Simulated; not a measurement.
# Si2Lu2Ho, PBE: a self-consistent calculation at fixed positions

Program: an electronic-structure code (development build), plane waves with its own PAW datasets. The cell is a known structure type with other elements put in, then strained and with its atoms displaced. It was generated, and needn't be a real material.

## Input

Lengths are in Å, energies in eV and positions fractional. Keys for the starting density, mixing and convergence are left out.

```yaml
crystal:
  lattice:
    - [0.005808, 4.327481, 0.022246]
    - [4.320998, 0.005808, 0.014679]
    - [2.145777, 2.139932, -5.188324]
  atoms:
    - { symbol: Si, position: [0.429168, 0.403023, 0.221258] }
    - { symbol: Si, position: [0.618575, 0.651975, 0.729245] }
    - { symbol: Lu, position: [0.785198, 0.328403, 0.425858] }
    - { symbol: Lu, position: [0.286151, 0.777245, 0.493124] }
    - { symbol: Ho, position: [0.964779, 0.002289, 0.062703] }
kpoints:
  mp_grid: { grid: [5, 5, 4], shift: [0.0, 0.5, 0.5] }
magnetization:
  spin_polarized: true
scf:
  occupations: { method: fermi_dirac, width: 0.0125 }
hamiltonian:
  pseudopotentials: { kind: paw }
  xc: pbe
basis:
  ecutwfc: 420
```

## Result

- Free energy: -42053.3383 eV per cell, -8410.6677 eV per atom (its zero depends on the PAW datasets)
- Energy extrapolated to zero smearing: -42053.3376 eV per cell
- Valence electrons: 79
- k-points at the start of the run: 50
- Spin: collinear
- Total spin moment of the cell: about 3.3 μB

Electrons near each atom are the smooth valence density's integral over a sphere (radii in Å: Si 1.40, Lu 1.40, Ho 1.40). The spheres may overlap, only waves up to 11 Å⁻¹ are summed, and the values aren't ionic charges. The spin moments are the program's own, from other spheres that don't overlap.

| Atom | Electrons | Spin moment, μB |
|---|---|---|
| Si 1 | 4.00 | -0.01 |
| Si 2 | 3.71 | -0.02 |
| Lu 3 | 23.63 | -0.02 |
| Lu 4 | 23.54 | -0.02 |
| Ho 5 | 19.01 | 3.46 |

Long-wave Fourier components of the smooth valence density, as its integral over the cell times exp(-iG·r), in electrons:

| h k l | d, Å | Re | Im |
|---|---|---|---|
| 0 0 1 | 5.207 | -24.7 | -17.5 |
| 1 0 0 | 4.011 | 12.0 | 4.08 |
| 0 1 0 | 4.000 | 7.07 | 2.31 |
| 1 0 1 | 3.982 | 21.9 | -2.48 |
| 0 1 1 | 3.981 | 9.67 | -6.11 |
| 1 1 1 | 3.062 | -17.4 | 7.40 |
| 1 -1 0 | 3.054 | -18.5 | -0.44 |
| 1 0 -1 | 2.721 | 5.23 | 10.1 |
| 0 1 -1 | 2.715 | 22.6 | -2.23 |
| 0 1 2 | 2.697 | 18.0 | -7.29 |
| 1 0 2 | 2.694 | -0.85 | -10.2 |
| 1 1 0 | 2.653 | 39.0 | -14.1 |
| 1 -1 -1 | 2.637 | 41.4 | 2.62 |
| 1 -1 1 | 2.631 | 39.3 | 8.39 |

This state isn't known to be the ground state. An open f shell has many self-consistent states, and a run often ends in a higher one.
